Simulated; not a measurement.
# LaO6N3, r2SCAN: a self-consistent calculation at fixed positions

Program: an electronic-structure code (development build), plane waves with its own PAW datasets. The cell matches entry 2203238 of the Crystallography Open Database, at 1.047 times its volume per atom.

## Input

Lengths are in Å, energies in eV and positions fractional. Keys for the starting density, mixing and convergence are left out.

```yaml
crystal:
  lattice:
    - [5.39381042, 3.11411741, 1.38633713]
    - [-5.39381042, 3.11411741, 1.38633713]
    - [0.0, -6.22823481, 1.38633713]
  atoms:
    - { symbol: La, position: [0.2723, 0.2723, 0.2723] }
    - { symbol: O, position: [0.5591, 0.15312, 0.15308] }
    - { symbol: O, position: [0.15308, 0.5591, 0.15312] }
    - { symbol: O, position: [0.15312, 0.15308, 0.5591] }
    - { symbol: O, position: [0.6049, 0.86067, 0.86063] }
    - { symbol: O, position: [0.86063, 0.6049, 0.86067] }
    - { symbol: O, position: [0.86067, 0.86063, 0.6049] }
    - { symbol: "N", position: [0.4255, 0.88584, 0.88586] }
    - { symbol: "N", position: [0.88586, 0.4255, 0.88584] }
    - { symbol: "N", position: [0.88584, 0.88586, 0.4255] }
kpoints:
  mp_grid: { grid: [5, 5, 5], shift: [0.5, 0.5, 0.5] }
magnetization:
  spin_polarized: false
scf:
  occupations: { method: fermi_dirac, width: 0.0502 }
  lower_state_search: "off"
hamiltonian:
  pseudopotentials: { kind: paw }
  xc: r2scan
basis:
  ecutwfc: 500
```

## Result

- Free energy: -10824.5447 eV per cell, -1082.4545 eV per atom (its zero depends on the PAW datasets)
- Energy extrapolated to zero smearing: -10824.5447 eV per cell
- Valence electrons: 62
- k-points at the start of the run: 23
- Spin: not polarised

Electrons near each atom are the smooth valence density's integral over a sphere (radii in Å: La 1.40, O 0.95, N 1.02). The spheres may overlap, only waves up to 11 Å⁻¹ are summed, and the values aren't ionic charges.

| Atom | Electrons |
|---|---|
| La 1 | 8.03 |
| O 2 | 5.98 |
| O 3 | 5.98 |
| O 4 | 5.98 |
| O 5 | 5.94 |
| O 6 | 5.94 |
| O 7 | 5.94 |
| N 8 | 5.88 |
| N 9 | 5.88 |
| N 10 | 5.88 |

Long-wave Fourier components of the smooth valence density, as its integral over the cell times exp(-iG·r), in electrons:

| h k l | d, Å | Re | Im |
|---|---|---|---|
| 1 0 -1 | 5.394 | 4.94 | 0.00 |
| 0 1 -1 | 5.394 | 4.94 | 0.00 |
| 1 -1 0 | 5.394 | 4.94 | 0.00 |
| 0 0 1 | 3.800 | 4.82 | 2.11 |
| 0 1 0 | 3.800 | 4.82 | 2.11 |
| 1 0 0 | 3.800 | 4.82 | 2.11 |
| 1 1 -2 | 3.114 | -9.79 | 2.98 |
| 1 -2 1 | 3.114 | -9.79 | 2.98 |
| 2 -1 -1 | 3.114 | -9.79 | -2.98 |
| 1 1 -1 | 3.106 | -19.7 | 0.23 |
| 1 -1 1 | 3.106 | -19.7 | 0.23 |
| 1 -1 -1 | 3.106 | -19.7 | -0.23 |
| 2 0 -2 | 2.697 | 14.3 | 0.01 |
| 0 2 -2 | 2.697 | 14.3 | -0.01 |

This state isn't known to be the ground state.
